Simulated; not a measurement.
# Cr2Sb2, PBE: a self-consistent calculation at fixed positions

Program: an electronic-structure code (development build), plane waves with its own PAW datasets. The cell matches entry 9008889 of the Crystallography Open Database, at 1.026 times its volume per atom.

## Input

Lengths are in Å, energies in eV and positions fractional. Keys for the starting density, mixing and convergence are left out.

```yaml
crystal:
  lattice:
    - [2.071885, 3.588608, 0.0]
    - [-2.071885, 3.588608, 0.0]
    - [0.0, 0.0, 5.487369]
  atoms:
    - { symbol: Cr, position: [0.0, 0.0, 0.0] }
    - { symbol: Cr, position: [0.0, 0.0, 0.5] }
    - { symbol: Sb, position: [0.33333, 0.33334, 0.25] }
    - { symbol: Sb, position: [0.66666, 0.66667, 0.75] }
kpoints:
  mp_grid: { grid: [5, 5, 4], shift: [0.0, 0.0, 0.0] }
magnetization:
  spin_polarized: false
scf:
  occupations: { method: fermi_dirac }
  lower_state_search: "off"
hamiltonian:
  pseudopotentials: { kind: paw }
  xc: pbe
basis:
  ecutwfc: 420
```

## Result

- Free energy: -19722.9458 eV per cell, -4930.7365 eV per atom (its zero depends on the PAW datasets)
- Energy extrapolated to zero smearing: -19722.8204 eV per cell
- Valence electrons: 58
- k-points at the start of the run: 15
- Spin: not polarised

Electrons near each atom are the smooth valence density's integral over a sphere (radii in Å: Cr 1.40, Sb 1.40). The spheres may overlap, only waves up to 11 Å⁻¹ are summed, and the values aren't ionic charges.

| Atom | Electrons |
|---|---|
| Cr 1 | 13.33 |
| Cr 2 | 13.33 |
| Sb 3 | 13.20 |
| Sb 4 | 13.20 |

Long-wave Fourier components of the smooth valence density, as its integral over the cell times exp(-iG·r), in electrons:

| h k l | d, Å | Re | Im |
|---|---|---|---|
| 0 1 0 | 3.589 | 10.7 | 0.00 |
| 1 0 0 | 3.589 | 10.7 | 0.00 |
| 1 1 0 | 3.589 | 10.7 | 0.00 |
| 0 1 1 | 3.003 | -15.3 | 0.00 |
| 0 1 -1 | 3.003 | 15.3 | 0.00 |
| 1 0 1 | 3.003 | -15.3 | 0.00 |
| 1 0 -1 | 3.003 | 15.3 | 0.00 |
| 1 1 1 | 3.003 | 15.3 | 0.00 |
| 1 1 -1 | 3.003 | -15.3 | 0.00 |
| 0 0 2 | 2.744 | 1.02 | 0.00 |
| 0 1 2 | 2.180 | 20.8 | 0.00 |
| 0 1 -2 | 2.180 | 20.8 | 0.00 |
| 1 0 2 | 2.180 | 20.8 | 0.00 |
| 1 0 -2 | 2.180 | 20.8 | 0.00 |

This state isn't known to be the ground state.
